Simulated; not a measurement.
# Ge2Te2, HSE06: a self-consistent calculation at fixed positions

Program: an electronic-structure code (development build), plane waves with its own PAW datasets. The cell is strained, with displaced atoms. It was generated, and needn't be a real material.

## Input

Lengths are in Å, energies in eV and positions fractional. Keys for the starting density, mixing and convergence are left out.

```yaml
crystal:
  lattice:
    - [-3.04896, -0.001147, 2.959465]
    - [2.993457, -0.008716, 2.903962]
    - [-0.007568, 5.919269, -0.009863]
  atoms:
    - { symbol: Ge, position: [0.002127, 0.984115, 0.983385] }
    - { symbol: Ge, position: [0.509019, 0.494842, 0.484403] }
    - { symbol: Te, position: [0.008015, 0.999415, 0.500353] }
    - { symbol: Te, position: [0.498722, 0.51041, 0.01158] }
kpoints:
  mp_grid: { grid: [3, 3, 2], shift: [0, 0, 0] }
magnetization:
  spin_polarized: false
scf:
  occupations: { method: methfessel_paxton, width: 0.0426 }
hamiltonian:
  pseudopotentials: { kind: paw }
  xc: hse06
basis:
  ecutwfc: 420
```

## Result

The hybrid ran on the mesh above. Its free energy and density were then corrected to a 4×4×3 mesh, by adding the change that a PBE run showed between the two meshes.

- Free energy: -22560.5106 eV per cell, -5640.1277 eV per atom (its zero depends on the PAW datasets)
- Valence electrons: 60
- k-points at the start of the run: 10
- Spin: not polarised

Electrons near each atom are the smooth valence density's integral over a sphere (radii in Å: Ge 1.40, Te 1.40). The spheres may overlap, only waves up to 11 Å⁻¹ are summed, and the values aren't ionic charges.

| Atom | Electrons |
|---|---|
| Ge 1 | 12.60 |
| Ge 2 | 12.60 |
| Te 3 | 14.10 |
| Te 4 | 14.12 |

Long-wave Fourier components of the smooth valence density, as the integral over the cell of the density times exp(-iG·r), in electrons:

| h k l | d, Å | Re | Im |
|---|---|---|---|
| 0 0 1 | 5.919 | -0.05 | -0.88 |
| 1 0 0 | 4.247 | 0.00 | -0.21 |
| 0 1 0 | 4.169 | -0.02 | 1.56 |
| 1 0 -1 | 3.452 | -0.53 | -3.13 |
| 1 0 1 | 3.450 | -0.40 | 2.58 |
| 0 1 -1 | 3.415 | -0.35 | -0.86 |
| 0 1 1 | 3.402 | -0.49 | 4.80 |
| 1 -1 0 | 3.021 | 38.0 | -1.74 |
| 0 0 2 | 2.960 | 37.1 | 2.39 |
| 1 1 0 | 2.931 | 37.2 | -0.38 |
| 1 -1 1 | 2.693 | 0.02 | 0.33 |
| 1 -1 -1 | 2.688 | -0.14 | 1.41 |
| 1 1 -1 | 2.630 | 0.07 | 1.41 |
| 1 1 1 | 2.623 | -0.20 | 0.35 |

This state isn't known to be the ground state.
